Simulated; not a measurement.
# Na3H3Ca5Se5, r2SCAN: a self-consistent calculation at fixed positions

Program: an electronic-structure code (development build), plane waves with its own PAW datasets. The cell is a stack of two films. It was generated, and needn't be a real material.

## Input

Lengths are in Å, energies in eV and positions fractional. Keys for the starting density, mixing and convergence are left out.

```yaml
crystal:
  lattice:
    - [3.700614, 0.011607, -0.01276]
    - [1.840255, -3.37781, -0.035802]
    - [-0.092643, 0.246663, 28.33871]
  atoms:
    - { symbol: Na, position: [0.773112, 0.308999, 0.020028] }
    - { symbol: Na, position: [0.247639, 0.593428, 0.102295] }
    - { symbol: Na, position: [0.45937, 0.957617, 0.19589] }
    - { symbol: H, position: [0.468401, 0.959162, 0.055549] }
    - { symbol: H, position: [0.847692, 0.297244, 0.145777] }
    - { symbol: H, position: [0.082854, 0.662067, 0.233951] }
    - { symbol: Ca, position: [0.768399, 0.216939, 0.356253] }
    - { symbol: Ca, position: [0.131463, 0.575731, 0.509678] }
    - { symbol: Ca, position: [0.423185, 0.981892, 0.665468] }
    - { symbol: Ca, position: [0.733228, 0.326392, 0.802664] }
    - { symbol: Ca, position: [0.133718, 0.632779, 0.944901] }
    - { symbol: Se, position: [0.040424, 0.673283, 0.278332] }
    - { symbol: Se, position: [0.468971, 0.881282, 0.445954] }
    - { symbol: Se, position: [0.776084, 0.243021, 0.576908] }
    - { symbol: Se, position: [0.15012, 0.610087, 0.734323] }
    - { symbol: Se, position: [0.405437, 0.967998, 0.875818] }
kpoints:
  mp_grid: { grid: [6, 5, 1], shift: [0.0, 0.0, 0.0] }
magnetization:
  spin_polarized: false
scf:
  occupations: { method: fermi_dirac }
  lower_state_search: "off"
hamiltonian:
  pseudopotentials: { kind: paw }
  xc: r2scan
basis:
  ecutwfc: 500
```

## Result

- Free energy: -41026.8939 eV per cell, -2564.1809 eV per atom (its zero depends on the PAW datasets)
- Energy extrapolated to zero smearing: -41026.8376 eV per cell
- Valence electrons: 160
- k-points at the start of the run: 16
- Spin: not polarised

Electrons near each atom are the smooth valence density's integral over a sphere (radii in Å: Na 1.40, H 0.66, Ca 1.40, Se 1.40). The spheres may overlap, only waves up to 11 Å⁻¹ are summed, and the values aren't ionic charges.

| Atom | Electrons |
|---|---|
| Na 1 | 8.39 |
| Na 2 | 8.24 |
| Na 3 | 8.20 |
| H 4 | 0.61 |
| H 5 | 0.60 |
| H 6 | 0.94 |
| Ca 7 | 8.32 |
| Ca 8 | 8.50 |
| Ca 9 | 8.36 |
| Ca 10 | 8.44 |
| Ca 11 | 8.46 |
| Se 12 | 15.48 |
| Se 13 | 15.09 |
| Se 14 | 15.07 |
| Se 15 | 15.22 |
| Se 16 | 15.16 |

Long-wave Fourier components of the smooth valence density, as its integral over the cell times exp(-iG·r), in electrons:

| h k l | d, Å | Re | Im |
|---|---|---|---|
| 0 0 1 | 28.335 | -10.0 | 10.5 |
| 0 0 2 | 14.168 | -2.52 | 8.97 |
| 0 0 3 | 9.445 | -5.99 | 5.65 |
| 0 0 4 | 7.084 | 10.1 | -2.13 |
| 0 0 5 | 5.667 | -12.4 | -4.37 |
| 0 0 6 | 4.723 | -16.6 | -2.54 |
| 0 0 7 | 4.048 | 22.3 | -13.8 |
| 0 0 8 | 3.542 | -2.17 | 7.85 |
| 0 1 0 | 3.383 | -0.17 | 12.2 |
| 0 1 -1 | 3.366 | -16.5 | 2.58 |
| 0 1 1 | 3.352 | 4.58 | 1.23 |
| 0 1 -2 | 3.304 | 12.5 | -23.0 |
| 0 1 2 | 3.278 | -5.92 | -2.34 |
| 1 0 0 | 3.255 | -3.68 | -10.9 |

This state isn't known to be the ground state.
